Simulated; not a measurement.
# Hf2B2Te2, PBE: a self-consistent calculation at fixed positions

Program: an electronic-structure code (development build), plane waves with its own PAW datasets. The cell is a known structure type with other elements put in, then strained and with its atoms displaced. It was generated, and needn't be a real material.

## Input

Lengths are in Å, energies in eV and positions fractional. Keys for the starting density, mixing and convergence are left out.

```yaml
crystal:
  lattice:
    - [3.501949, -0.029543, -0.045249]
    - [-0.029543, 3.530101, 0.031332]
    - [-0.119967, 0.083067, 9.606868]
  atoms:
    - { symbol: Hf, position: [0.002476, 0.493323, 0.223736] }
    - { symbol: Hf, position: [0.498401, 0.01156, 0.782003] }
    - { symbol: B, position: [0.985078, 0.95917, 0.00771] }
    - { symbol: B, position: [0.453503, 0.440842, 0.004931] }
    - { symbol: Te, position: [0.986656, 0.502216, 0.660646] }
    - { symbol: Te, position: [0.520678, 0.058496, 0.368925] }
kpoints:
  mp_grid: { grid: [5, 5, 2], shift: [0.5, 0.5, 0.0] }
magnetization:
  spin_polarized: false
scf:
  occupations: { method: fermi_dirac }
  lower_state_search: "off"
hamiltonian:
  pseudopotentials: { kind: paw }
  xc: pbe
basis:
  ecutwfc: 420
```

## Result

- Free energy: -45713.1275 eV per cell, -7618.8546 eV per atom (its zero depends on the PAW datasets)
- Energy extrapolated to zero smearing: -45713.0828 eV per cell
- Valence electrons: 90
- k-points at the start of the run: 26
- Spin: not polarised

Electrons near each atom are the smooth valence density's integral over a sphere (radii in Å: Hf 1.40, B 1.15, Te 1.40). The spheres may overlap, only waves up to 11 Å⁻¹ are summed, and the values aren't ionic charges.

| Atom | Electrons |
|---|---|
| Hf 1 | 23.98 |
| Hf 2 | 24.07 |
| B 3 | 2.27 |
| B 4 | 2.26 |
| Te 5 | 14.45 |
| Te 6 | 14.36 |

Long-wave Fourier components of the smooth valence density, as its integral over the cell times exp(-iG·r), in electrons:

| h k l | d, Å | Re | Im |
|---|---|---|---|
| 0 0 1 | 9.603 | -3.61 | 1.31 |
| 0 0 2 | 4.802 | -42.7 | 2.34 |
| 0 1 0 | 3.529 | -0.67 | -6.12 |
| 1 0 0 | 3.501 | 0.11 | 1.46 |
| 0 1 1 | 3.331 | -2.63 | 22.4 |
| 1 0 -1 | 3.316 | 0.74 | 18.4 |
| 0 1 -1 | 3.294 | 1.94 | -18.6 |
| 1 0 1 | 3.263 | 0.98 | -21.8 |
| 0 0 3 | 3.201 | 1.44 | -4.40 |
| 0 1 2 | 2.867 | 7.46 | 30.5 |
| 1 0 -2 | 2.863 | -3.04 | 28.9 |
| 0 1 -2 | 2.821 | 0.06 | -26.2 |
| 1 0 2 | 2.796 | -4.05 | -28.8 |
| 1 -1 0 | 2.506 | -43.9 | -3.23 |

This state isn't known to be the ground state.
